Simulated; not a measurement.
# Ca2O10ITa3, BLYP: a self-consistent calculation at fixed positions

Program: an electronic-structure code (development build), plane waves with its own PAW datasets. The cell is a known structure type with other elements put in, at an estimated volume. It was generated, and needn't be a real material.

## Input

Lengths are in Å, energies in eV and positions fractional. Keys for the starting density, mixing and convergence are left out.

```yaml
crystal:
  lattice:
    - [3.860094, 0.0, 0.0]
    - [0.0, 3.860094, 0.0]
    - [0.0, 0.0, 15.054896]
  atoms:
    - { symbol: Ca, position: [0.5, 0.5, 0.146] }
    - { symbol: Ca, position: [0.5, 0.5, 0.854] }
    - { symbol: O, position: [0.0, 0.0, 0.404] }
    - { symbol: O, position: [0.0, 0.0, 0.596] }
    - { symbol: O, position: [0.0, 0.5, 0.264] }
    - { symbol: O, position: [0.5, 0.0, 0.264] }
    - { symbol: O, position: [0.0, 0.5, 0.736] }
    - { symbol: O, position: [0.5, 0.0, 0.736] }
    - { symbol: O, position: [0.0, 0.5, 0.0] }
    - { symbol: O, position: [0.5, 0.0, 0.0] }
    - { symbol: O, position: [0.0, 0.0, 0.122] }
    - { symbol: O, position: [0.0, 0.0, 0.878] }
    - { symbol: I, position: [0.5, 0.5, 0.5] }
    - { symbol: Ta, position: [0.0, 0.0, 0.0] }
    - { symbol: Ta, position: [0.0, 0.0, 0.2835] }
    - { symbol: Ta, position: [0.0, 0.0, 0.7165] }
kpoints:
  mp_grid: { grid: [5, 5, 2], shift: [0.5, 0.5, 0.0] }
magnetization:
  spin_polarized: false
scf:
  occupations: { method: fermi_dirac }
  lower_state_search: "off"
hamiltonian:
  pseudopotentials: { kind: paw }
  xc: blyp
basis:
  ecutwfc: 420
```

## Result

- Free energy: -46754.3415 eV per cell, -2922.1463 eV per atom (its zero depends on the PAW datasets)
- Energy extrapolated to zero smearing: -46754.2480 eV per cell
- Valence electrons: 136
- k-points at the start of the run: 12
- Spin: not polarised

Electrons near each atom are the smooth valence density's integral over a sphere (radii in Å: Ca 1.40, O 0.95, I 1.40, Ta 1.40). The spheres may overlap, only waves up to 11 Å⁻¹ are summed, and the values aren't ionic charges.

| Atom | Electrons |
|---|---|
| Ca 1 | 8.34 |
| Ca 2 | 8.34 |
| O 3 | 5.64 |
| O 4 | 5.64 |
| O 5 | 5.85 |
| O 6 | 5.85 |
| O 7 | 5.85 |
| O 8 | 5.85 |
| O 9 | 5.89 |
| O 10 | 5.89 |
| O 11 | 5.83 |
| O 12 | 5.83 |
| I 13 | 14.74 |
| Ta 14 | 12.80 |
| Ta 15 | 12.18 |
| Ta 16 | 12.18 |

Long-wave Fourier components of the smooth valence density, as its integral over the cell times exp(-iG·r), in electrons:

| h k l | d, Å | Re | Im |
|---|---|---|---|
| 0 0 1 | 15.055 | 11.0 | 0.00 |
| 0 0 2 | 7.527 | -5.12 | 0.00 |
| 0 0 3 | 5.018 | 5.24 | 0.00 |
| 0 1 0 | 3.860 | 19.6 | 0.00 |
| 1 0 0 | 3.860 | 19.6 | 0.00 |
| 0 0 4 | 3.764 | 30.5 | 0.00 |
| 0 1 1 | 3.739 | 7.57 | 0.00 |
| 0 1 -1 | 3.739 | 7.57 | 0.00 |
| 1 0 1 | 3.739 | 7.57 | 0.00 |
| 1 0 -1 | 3.739 | 7.57 | 0.00 |
| 0 1 2 | 3.435 | -10.1 | 0.00 |
| 0 1 -2 | 3.435 | -10.1 | 0.00 |
| 1 0 2 | 3.435 | -10.1 | 0.00 |
| 1 0 -2 | 3.435 | -10.1 | 0.00 |

This state isn't known to be the ground state.
